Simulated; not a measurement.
# S6P2Tl2, RPBE: a self-consistent calculation at fixed positions

Program: an electronic-structure code (development build), plane waves with its own PAW datasets. The cell is a known structure type with other elements put in, at an estimated volume, with no exact symmetry. It was generated, and needn't be a real material.

## Input

Lengths are in Å, energies in eV and positions fractional. Keys for the starting density, mixing and convergence are left out.

```yaml
crystal:
  lattice:
    - [0.03920544, 6.93105247, -0.02318433]
    - [3.89921424, -3.45813594, 4.48480973]
    - [3.92865961, 3.50325704, -4.47622574]
  atoms:
    - { symbol: S, position: [0.507843, 0.310997, 0.298527] }
    - { symbol: S, position: [0.490231, 0.695128, 0.691245] }
    - { symbol: P, position: [0.345066, 0.341167, 0.657567] }
    - { symbol: P, position: [0.656015, 0.662188, 0.333997] }
    - { symbol: Tl, position: [0.00868, 0.733374, 0.723841] }
    - { symbol: Tl, position: [0.004811, 0.257339, 0.253722] }
    - { symbol: S, position: [0.467002, 0.220624, 0.769608] }
    - { symbol: S, position: [0.985384, 0.235665, 0.780864] }
    - { symbol: S, position: [0.532724, 0.775744, 0.225283] }
    - { symbol: S, position: [0.014921, 0.779896, 0.219898] }
kpoints:
  mp_grid: { grid: [4, 3, 3], shift: [0.0, 0.0, 0.5] }
magnetization:
  spin_polarized: false
scf:
  occupations: { method: fermi_dirac }
  lower_state_search: "off"
hamiltonian:
  pseudopotentials: { kind: paw }
  xc: rpbe
basis:
  ecutwfc: 420
```

## Result

- Free energy: -29872.2967 eV per cell, -2987.2297 eV per atom (its zero depends on the PAW datasets)
- Energy extrapolated to zero smearing: -29872.2967 eV per cell
- Valence electrons: 72
- k-points at the start of the run: 19
- Spin: not polarised

Electrons near each atom are the smooth valence density's integral over a sphere (radii in Å: S 1.32, P 1.39, Tl 1.40). The spheres may overlap, only waves up to 11 Å⁻¹ are summed, and the values aren't ionic charges.

| Atom | Electrons |
|---|---|
| S 1 | 5.58 |
| S 2 | 5.58 |
| P 3 | 5.75 |
| P 4 | 5.89 |
| Tl 5 | 11.13 |
| Tl 6 | 11.13 |
| S 7 | 5.49 |
| S 8 | 5.47 |
| S 9 | 5.56 |
| S 10 | 5.48 |

Long-wave Fourier components of the smooth valence density, as the integral over the cell of the density times exp(-iG·r), in electrons:

| h k l | d, Å | Re | Im |
|---|---|---|---|
| 0 1 0 | 5.895 | -5.99 | 0.02 |
| 0 0 1 | 5.882 | -5.89 | -0.34 |
| 1 -1 1 | 5.495 | 8.31 | -1.04 |
| 1 0 0 | 5.459 | 7.87 | -0.93 |
| 1 0 1 | 5.219 | 10.2 | 0.25 |
| 1 -1 0 | 5.160 | 8.56 | 0.29 |
| 0 1 -1 | 4.469 | 8.56 | -0.70 |
| 0 1 1 | 3.914 | -2.60 | -1.86 |
| 2 -1 1 | 3.465 | 13.1 | -0.49 |
| 1 -1 2 | 3.400 | -2.47 | -0.10 |
| 1 -2 1 | 3.389 | -1.59 | -0.10 |
| 1 1 0 | 3.388 | -1.06 | -0.09 |
| 1 0 -1 | 3.367 | -2.00 | 0.21 |
| 1 0 2 | 3.199 | -11.8 | -1.01 |

This state isn't known to be the ground state.
